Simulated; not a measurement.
# LaN, r2SCAN: a self-consistent calculation at fixed positions

Program: an electronic-structure code (development build), plane waves with its own PAW datasets. The cell matches entry 1538270 of the Crystallography Open Database, at 0.990 times its volume per atom.

## Input

Lengths are in Å, energies in eV and positions fractional. Keys for the starting density, mixing and convergence are left out.

```yaml
crystal:
  lattice:
    - [0.0, 2.626252, 2.626252]
    - [2.626252, 0.0, 2.626252]
    - [2.626252, 2.626252, 0.0]
  atoms:
    - { symbol: La, position: [0.0, 0.0, 0.0] }
    - { symbol: "N", position: [0.5, 0.5, 0.5] }
kpoints:
  mp_grid: { grid: [6, 6, 6], shift: [0.0, 0.0, 0.0] }
magnetization:
  spin_polarized: false
scf:
  occupations: { method: cold, width: 0.0771 }
  lower_state_search: "off"
hamiltonian:
  pseudopotentials: { kind: paw }
  xc: r2scan
basis:
  ecutwfc: 500
```

## Result

- Free energy: -6652.5094 eV per cell, -3326.2547 eV per atom (its zero depends on the PAW datasets)
- Energy extrapolated to zero smearing: -6652.5092 eV per cell
- Valence electrons: 16
- k-points at the start of the run: 16
- Spin: not polarised

Electrons near each atom are the smooth valence density's integral over a sphere (radii in Å: La 1.40, N 1.02). The spheres may overlap, only waves up to 11 Å⁻¹ are summed, and the values aren't ionic charges.

| Atom | Electrons |
|---|---|
| La 1 | 8.27 |
| N 2 | 4.79 |

Long-wave Fourier components of the smooth valence density, as its integral over the cell times exp(-iG·r), in electrons:

| h k l | d, Å | Re | Im |
|---|---|---|---|
| 0 0 1 | 3.033 | 0.52 | 0.00 |
| 0 1 0 | 3.033 | 0.52 | 0.00 |
| 1 0 0 | 3.033 | 0.52 | 0.00 |
| 1 1 1 | 3.033 | 0.52 | 0.00 |
| 0 1 1 | 2.626 | 6.30 | 0.00 |
| 1 0 1 | 2.626 | 6.30 | 0.00 |
| 1 1 0 | 2.626 | 6.30 | 0.00 |
| 0 1 -1 | 1.857 | 2.70 | 0.00 |
| 1 0 -1 | 1.857 | 2.70 | 0.00 |
| 1 1 2 | 1.857 | 2.70 | 0.00 |
| 1 2 1 | 1.857 | 2.70 | 0.00 |
| 1 -1 0 | 1.857 | 2.70 | 0.00 |
| 2 1 1 | 1.857 | 2.70 | 0.00 |
| 0 1 2 | 1.584 | -0.81 | 0.00 |

This state isn't known to be the ground state.
